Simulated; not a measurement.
# AuCd, a composed functional: a self-consistent calculation at fixed positions

Program: an electronic-structure code (development build), plane waves with its own PAW datasets. The cell is disordered. It was generated, and needn't be a real material.

## Input

Lengths are in Å, energies in eV and positions fractional. Keys for the starting density, mixing and convergence are left out.

```yaml
crystal:
  lattice:
    - [2.973039, 0.475348, 0.010702]
    - [0.574414, 3.636405, 0.175994]
    - [0.303853, -0.383061, 3.855793]
  atoms:
    - { symbol: Au, position: [0.711451, 0.949558, 0.391611] }
    - { symbol: Cd, position: [0.312537, 0.549984, 0.857327] }
kpoints:
  mp_grid: { grid: [6, 5, 5], shift: [0.0, 0.0, 0.5] }
magnetization:
  spin_polarized: false
scf:
  occupations: { method: fermi_dirac }
  lower_state_search: "off"
hamiltonian:
  pseudopotentials: { kind: paw }
  xc: { exchange: r2scan, correlation: pbe }
basis:
  ecutwfc: 500
```

## Result

- Free energy: -21429.7032 eV per cell, -10714.8516 eV per atom (its zero depends on the PAW datasets)
- Energy extrapolated to zero smearing: -21429.6934 eV per cell
- Valence electrons: 39
- k-points at the start of the run: 76
- Spin: not polarised

Electrons near each atom are the smooth valence density's integral over a sphere (radii in Å: Au 1.40, Cd 1.40). The spheres may overlap, only waves up to 11 Å⁻¹ are summed, and the values aren't ionic charges.

| Atom | Electrons |
|---|---|
| Au 1 | 17.87 |
| Cd 2 | 18.80 |

Long-wave Fourier components of the smooth valence density, as its integral over the cell times exp(-iG·r), in electrons:

| h k l | d, Å | Re | Im |
|---|---|---|---|
| 0 0 1 | 3.871 | -1.29 | 3.23 |
| 0 1 0 | 3.498 | -1.45 | 8.69 |
| 1 0 0 | 2.853 | -7.65 | -1.10 |
| 0 1 -1 | 2.678 | -14.2 | 15.3 |
| 1 1 0 | 2.655 | 2.46 | 18.2 |
| 0 1 1 | 2.520 | -15.1 | -14.7 |
| 1 0 1 | 2.391 | 12.7 | -15.4 |
| 1 1 1 | 2.220 | 5.90 | 7.54 |
| 1 0 -1 | 2.213 | -13.5 | -10.4 |
| 1 1 -1 | 2.161 | 9.18 | -8.27 |
| 0 0 2 | 1.936 | -0.56 | 15.2 |
| 1 -1 0 | 1.934 | 1.20 | 15.5 |
| 1 -1 1 | 1.795 | -2.55 | 0.73 |
| 1 2 0 | 1.756 | -10.9 | -0.51 |

This state isn't known to be the ground state.
